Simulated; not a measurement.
# Si4S4Hf4, PBEsol: a self-consistent calculation at fixed positions

Program: an electronic-structure code (development build), plane waves with its own PAW datasets. The cell is a slab in vacuum. It was generated, and needn't be a real material.

## Input

Lengths are in Å, energies in eV and positions fractional. Keys for the starting density, mixing and convergence are left out.

```yaml
crystal:
  lattice:
    - [3.484654, 0.0, 0.0]
    - [-0.16875, 3.338676, 0.0]
    - [0.0, 0.0, 28.31576671]
  atoms:
    - { symbol: Si, position: [0.002003, 0.9995, 0.26077195] }
    - { symbol: Si, position: [0.126637, 0.062313, 0.53803768] }
    - { symbol: Si, position: [0.502635, 0.496105, 0.25884353] }
    - { symbol: Si, position: [0.610536, 0.531344, 0.53867318] }
    - { symbol: S, position: [0.076095, 0.532389, 0.42950549] }
    - { symbol: S, position: [0.18123, 0.61014, 0.70900896] }
    - { symbol: S, position: [0.549479, 0.042342, 0.3688018] }
    - { symbol: S, position: [0.65985, 0.094088, 0.64501989] }
    - { symbol: Hf, position: [0.05852, 0.511435, 0.33596822] }
    - { symbol: Hf, position: [0.124183, 0.557212, 0.61469123] }
    - { symbol: Hf, position: [0.599086, 0.048783, 0.46631726] }
    - { symbol: Hf, position: [0.711193, 0.09816, 0.74115647] }
kpoints:
  mp_grid: { grid: [5, 5, 1], shift: [0.0, 0.5, 0.0] }
magnetization:
  spin_polarized: false
scf:
  occupations: { method: fermi_dirac }
hamiltonian:
  pseudopotentials: { kind: paw }
  xc: pbesol
basis:
  ecutwfc: 420
efield:
  axis: 3
  dipole_correction: true
```

## Result

- Free energy: -68427.2264 eV per cell, -5702.2689 eV per atom (its zero depends on the PAW datasets)
- Energy extrapolated to zero smearing: -68427.1121 eV per cell
- Valence electrons: 144
- k-points at the start of the run: 13
- Spin: not polarised

Electrons near each atom are the smooth valence density's integral over a sphere (radii in Å: Si 1.40, S 1.32, Hf 1.40). The spheres may overlap, only waves up to 11 Å⁻¹ are summed, and the values aren't ionic charges.

| Atom | Electrons |
|---|---|
| Si 1 | 3.65 |
| Si 2 | 3.95 |
| Si 3 | 3.58 |
| Si 4 | 3.96 |
| S 5 | 5.56 |
| S 6 | 5.61 |
| S 7 | 5.59 |
| S 8 | 5.64 |
| Hf 9 | 24.26 |
| Hf 10 | 24.32 |
| Hf 11 | 24.28 |
| Hf 12 | 24.01 |

Long-wave Fourier components of the smooth valence density, as the integral over the cell of the density times exp(-iG·r), in electrons:

| h k l | d, Å | Re | Im |
|---|---|---|---|
| 0 0 1 | 28.316 | -82.1 | 12.8 |
| 0 0 2 | 14.158 | -14.8 | 4.04 |
| 0 0 3 | 9.439 | 30.5 | -18.6 |
| 0 0 4 | 7.079 | 4.54 | 1.50 |
| 0 0 5 | 5.663 | -8.92 | 9.23 |
| 0 0 6 | 4.719 | -4.40 | 25.0 |
| 0 0 7 | 4.045 | -10.2 | -64.4 |
| 0 0 8 | 3.539 | 26.2 | 49.9 |
| 1 0 0 | 3.480 | 10.6 | 8.36 |
| 1 0 1 | 3.454 | -15.8 | -5.10 |
| 1 0 -1 | 3.454 | 8.55 | 8.14 |
| 1 0 2 | 3.380 | -23.0 | -9.06 |
| 1 0 -2 | 3.380 | -6.51 | -2.47 |
| 0 1 0 | 3.339 | -3.13 | -8.67 |

This state isn't known to be the ground state.
